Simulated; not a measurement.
# Zn2Pb2Li2, PBE: a self-consistent calculation at fixed positions

Program: an electronic-structure code (development build), plane waves with its own PAW datasets. The cell is a known structure type with other elements put in, then strained and with its atoms displaced. It was generated, and needn't be a real material.

## Input

Lengths are in Å, energies in eV and positions fractional. Keys for the starting density, mixing and convergence are left out.

```yaml
crystal:
  lattice:
    - [4.20851, -0.022778, 0.008031]
    - [-2.123981, 3.584004, 0.001721]
    - [0.016263, 0.013414, 8.691291]
  atoms:
    - { symbol: Zn, position: [0.307883, 0.712627, 0.761604] }
    - { symbol: Zn, position: [0.655838, 0.312704, 0.261537] }
    - { symbol: Pb, position: [0.346327, 0.639395, 0.243928] }
    - { symbol: Pb, position: [0.632345, 0.357569, 0.771387] }
    - { symbol: Li, position: [0.03692, 0.00396, 0.997102] }
    - { symbol: Li, position: [0.073784, 0.037021, 0.460473] }
kpoints:
  mp_grid: { grid: [5, 5, 2], shift: [0.0, 0.5, 0.5] }
magnetization:
  spin_polarized: false
scf:
  occupations: { method: fermi_dirac }
  lower_state_search: "off"
hamiltonian:
  pseudopotentials: { kind: paw }
  xc: pbe
basis:
  ecutwfc: 420
```

## Result

- Free energy: -30857.9946 eV per cell, -5142.9991 eV per atom (its zero depends on the PAW datasets)
- Energy extrapolated to zero smearing: -30857.9468 eV per cell
- Valence electrons: 58
- k-points at the start of the run: 25
- Spin: not polarised

Electrons near each atom are the smooth valence density's integral over a sphere (radii in Å: Zn 1.40, Pb 1.40, Li 1.40). The spheres may overlap, only waves up to 11 Å⁻¹ are summed, and the values aren't ionic charges.

| Atom | Electrons |
|---|---|
| Zn 1 | 11.70 |
| Zn 2 | 11.72 |
| Pb 3 | 12.39 |
| Pb 4 | 12.37 |
| Li 5 | 2.48 |
| Li 6 | 2.50 |

Long-wave Fourier components of the smooth valence density, as its integral over the cell times exp(-iG·r), in electrons:

| h k l | d, Å | Re | Im |
|---|---|---|---|
| 0 0 1 | 8.691 | 2.30 | -0.73 |
| 0 0 2 | 4.346 | -35.4 | 5.96 |
| 1 -1 0 | 3.643 | -12.6 | -3.60 |
| 1 0 0 | 3.609 | -15.8 | -3.09 |
| 0 1 0 | 3.572 | -12.9 | -0.16 |
| 1 -1 1 | 3.362 | 3.31 | -1.80 |
| 1 -1 -1 | 3.358 | -4.02 | 2.06 |
| 1 0 1 | 3.339 | 1.97 | 0.40 |
| 1 0 -1 | 3.327 | -3.14 | -0.80 |
| 0 1 1 | 3.308 | -4.85 | 2.08 |
| 0 1 -1 | 3.300 | 3.51 | -0.09 |
| 0 0 3 | 2.897 | -3.18 | -0.59 |
| 1 -1 2 | 2.794 | 19.9 | 0.54 |
| 1 -1 -2 | 2.790 | 14.2 | 2.26 |

This state isn't known to be the ground state.
